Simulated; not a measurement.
# Cs2PbBr6, PBE: a self-consistent calculation at fixed positions

Program: an electronic-structure code (development build), plane waves with its own PAW datasets. The cell is a known structure type with other elements put in, then strained and with its atoms displaced. It was generated, and needn't be a real material.

## Input

Lengths are in Å, energies in eV and positions fractional. Keys for the starting density, mixing and convergence are left out.

```yaml
crystal:
  lattice:
    - [0.005227, 5.319352, 5.384318]
    - [5.389678, -0.00806, 5.397605]
    - [5.418739, 5.361701, -0.037121]
  atoms:
    - { symbol: Cs, position: [0.258676, 0.247727, 0.236416] }
    - { symbol: Cs, position: [0.755095, 0.752698, 0.744172] }
    - { symbol: Pb, position: [0.983863, 0.007018, 0.997998] }
    - { symbol: Br, position: [0.763749, 0.233871, 0.251287] }
    - { symbol: Br, position: [0.247761, 0.756403, 0.23329] }
    - { symbol: Br, position: [0.233128, 0.755716, 0.770458] }
    - { symbol: Br, position: [0.762906, 0.228741, 0.757666] }
    - { symbol: Br, position: [0.257744, 0.248109, 0.75797] }
    - { symbol: Br, position: [0.755125, 0.776135, 0.247274] }
kpoints:
  mp_grid: { grid: [3, 3, 3], shift: [0.5, 0.5, 0.0] }
magnetization:
  spin_polarized: false
scf:
  occupations: { method: fermi_dirac }
  lower_state_search: "off"
hamiltonian:
  pseudopotentials: { kind: paw }
  xc: pbe
basis:
  ecutwfc: 420
```

## Result

- Free energy: -39956.1593 eV per cell, -4439.5733 eV per atom (its zero depends on the PAW datasets)
- Energy extrapolated to zero smearing: -39956.1587 eV per cell
- Valence electrons: 74
- k-points at the start of the run: 14
- Spin: not polarised

Electrons near each atom are the smooth valence density's integral over a sphere (radii in Å: Cs 1.40, Pb 1.40, Br 1.40). The spheres may overlap, only waves up to 11 Å⁻¹ are summed, and the values aren't ionic charges.

| Atom | Electrons |
|---|---|
| Cs 1 | 6.69 |
| Cs 2 | 6.69 |
| Pb 3 | 12.16 |
| Br 4 | 6.10 |
| Br 5 | 6.08 |
| Br 6 | 6.11 |
| Br 7 | 6.15 |
| Br 8 | 6.06 |
| Br 9 | 6.16 |

Long-wave Fourier components of the smooth valence density, as its integral over the cell times exp(-iG·r), in electrons:

| h k l | d, Å | Re | Im |
|---|---|---|---|
| 0 0 1 | 6.260 | 14.0 | 0.11 |
| 0 1 0 | 6.215 | 14.6 | -0.49 |
| 1 1 1 | 6.203 | 12.6 | 0.62 |
| 1 0 0 | 6.194 | 13.0 | 1.05 |
| 1 1 0 | 5.409 | 9.53 | 3.04 |
| 0 1 1 | 5.402 | 9.52 | -0.89 |
| 1 0 1 | 5.344 | 9.45 | -0.14 |
| 1 0 -1 | 3.831 | 9.65 | -1.05 |
| 0 1 -1 | 3.820 | 9.77 | 0.08 |
| 1 2 1 | 3.814 | 9.85 | 2.71 |
| 1 1 2 | 3.811 | 9.61 | 0.43 |
| 1 -1 0 | 3.787 | 9.66 | 2.06 |
| 2 1 1 | 3.784 | 9.54 | 2.53 |
| 1 1 -1 | 3.272 | 8.49 | 0.51 |

This state isn't known to be the ground state.
